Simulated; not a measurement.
# Y2C2I2, a composed functional: a self-consistent calculation at fixed positions

Program: an electronic-structure code (development build), plane waves with its own PAW datasets. The cell is strained, with displaced atoms. It was generated, and needn't be a real material.

## Input

Lengths are in Å, energies in eV and positions fractional. Keys for the starting density, mixing and convergence are left out.

```yaml
crystal:
  lattice:
    - [0.017586, 3.929084, -0.006698]
    - [3.663135, -1.948225, -0.002198]
    - [0.570186, 0.020478, -10.716064]
  atoms:
    - { symbol: "Y", position: [0.151112, 0.292445, 0.867678] }
    - { symbol: "Y", position: [0.855352, 0.702232, 0.135421] }
    - { symbol: C, position: [0.422906, 0.845691, 0.971112] }
    - { symbol: C, position: [0.578445, 0.144715, 0.031227] }
    - { symbol: I, position: [0.168924, 0.339358, 0.331094] }
    - { symbol: I, position: [0.831488, 0.657721, 0.668473] }
kpoints:
  mp_grid: { grid: [5, 5, 2], shift: [0.5, 0.5, 0.0] }
magnetization:
  spin_polarized: false
scf:
  occupations: { method: fermi_dirac }
  lower_state_search: "off"
hamiltonian:
  pseudopotentials: { kind: paw }
  xc: { exchange: r2scan, correlation: pbe }
basis:
  ecutwfc: 500
```

## Result

- Free energy: -23283.8125 eV per cell, -3880.6354 eV per atom (its zero depends on the PAW datasets)
- Energy extrapolated to zero smearing: -23283.7779 eV per cell
- Valence electrons: 64
- k-points at the start of the run: 26
- Spin: not polarised

Electrons near each atom are the smooth valence density's integral over a sphere (radii in Å: Y 1.40, C 1.06, I 1.40). The spheres may overlap, only waves up to 11 Å⁻¹ are summed, and the values aren't ionic charges.

| Atom | Electrons |
|---|---|
| Y 1 | 8.81 |
| Y 2 | 8.82 |
| C 3 | 4.26 |
| C 4 | 4.26 |
| I 5 | 15.16 |
| I 6 | 15.15 |

Long-wave Fourier components of the smooth valence density, as its integral over the cell times exp(-iG·r), in electrons:

| h k l | d, Å | Re | Im |
|---|---|---|---|
| 0 0 1 | 10.715 | 5.25 | -0.21 |
| 0 0 2 | 5.358 | -10.2 | -0.11 |
| 0 1 0 | 3.666 | -13.2 | -0.08 |
| 0 0 3 | 3.572 | 17.8 | 0.29 |
| 0 1 1 | 3.528 | -2.30 | -0.02 |
| 1 0 0 | 3.476 | 13.5 | -0.14 |
| 1 -1 0 | 3.451 | 12.9 | -0.21 |
| 0 1 -1 | 3.412 | 15.5 | 0.04 |
| 1 0 1 | 3.335 | -14.5 | -0.31 |
| 1 -1 -1 | 3.307 | -14.6 | 0.06 |
| 1 0 -1 | 3.279 | 4.12 | -0.02 |
| 1 -1 1 | 3.263 | 4.48 | 0.21 |
| 0 1 2 | 3.106 | 32.3 | 0.23 |
| 1 0 2 | 2.955 | 14.2 | -0.23 |

This state isn't known to be the ground state.
